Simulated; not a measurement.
# F6Cs2Cu, PBE: a self-consistent calculation at fixed positions

Program: an electronic-structure code (development build), plane waves with its own PAW datasets. The cell is a known structure type with other elements put in, at an estimated volume. It was generated, and needn't be a real material.

## Input

Lengths are in Å, energies in eV and positions fractional. Keys for the starting density, mixing and convergence are left out.

```yaml
crystal:
  lattice:
    - [0.0, 4.31110784, 4.31110784]
    - [4.31110784, 0.0, 4.31110784]
    - [4.31110784, 4.31110784, 0.0]
  atoms:
    - { symbol: F, position: [0.805, 0.195, 0.195] }
    - { symbol: F, position: [0.195, 0.805, 0.195] }
    - { symbol: F, position: [0.195, 0.805, 0.805] }
    - { symbol: F, position: [0.805, 0.195, 0.805] }
    - { symbol: F, position: [0.195, 0.195, 0.805] }
    - { symbol: F, position: [0.805, 0.805, 0.195] }
    - { symbol: Cs, position: [0.25, 0.25, 0.25] }
    - { symbol: Cs, position: [0.75, 0.75, 0.75] }
    - { symbol: Cu, position: [0.0, 0.0, 0.0], spin: 1.0 }
kpoints:
  mp_grid: { grid: [4, 4, 4], shift: [0.0, 0.0, 0.0] }
magnetization:
  spin_polarized: true
scf:
  occupations: { method: fermi_dirac }
hamiltonian:
  pseudopotentials: { kind: paw }
  xc: pbe
basis:
  ecutwfc: 420
```

## Result

- Free energy: -22815.9988 eV per cell, -2535.1110 eV per atom (its zero depends on the PAW datasets)
- Energy extrapolated to zero smearing: -22815.9321 eV per cell
- Valence electrons: 79
- k-points at the start of the run: 8
- Spin: collinear
- Total spin moment of the cell: about 1.0 μB

Electrons near each atom are the smooth valence density's integral over a sphere (radii in Å: F 0.96, Cs 1.40, Cu 1.40). The spheres may overlap, only waves up to 11 Å⁻¹ are summed, and the values aren't ionic charges. The spin moments are the program's own, from other spheres that don't overlap.

| Atom | Electrons | Spin moment, μB |
|---|---|---|
| F 1 | 6.77 | 0.07 |
| F 2 | 6.77 | 0.07 |
| F 3 | 6.77 | 0.07 |
| F 4 | 6.77 | 0.07 |
| F 5 | 6.77 | 0.07 |
| F 6 | 6.77 | 0.07 |
| Cs 7 | 6.76 | 0.00 |
| Cs 8 | 6.76 | 0.00 |
| Cu 9 | 23.31 | 0.52 |

Long-wave Fourier components of the smooth valence density, as its integral over the cell times exp(-iG·r), in electrons:

| h k l | d, Å | Re | Im |
|---|---|---|---|
| 0 0 1 | 4.978 | 29.8 | 0.00 |
| 0 1 0 | 4.978 | 29.8 | 0.00 |
| 1 0 0 | 4.978 | 29.8 | 0.00 |
| 1 1 1 | 4.978 | 29.8 | 0.00 |
| 0 1 1 | 4.311 | 21.3 | 0.00 |
| 1 0 1 | 4.311 | 21.3 | 0.00 |
| 1 1 0 | 4.311 | 21.3 | 0.00 |
| 0 1 -1 | 3.048 | 14.4 | 0.00 |
| 1 0 -1 | 3.048 | 14.4 | 0.00 |
| 1 1 2 | 3.048 | 14.4 | 0.00 |
| 1 -1 0 | 3.048 | 14.4 | 0.00 |
| 1 2 1 | 3.048 | 14.4 | 0.00 |
| 2 1 1 | 3.048 | 14.4 | 0.00 |
| 0 1 2 | 2.600 | 11.3 | 0.00 |

This state isn't known to be the ground state.
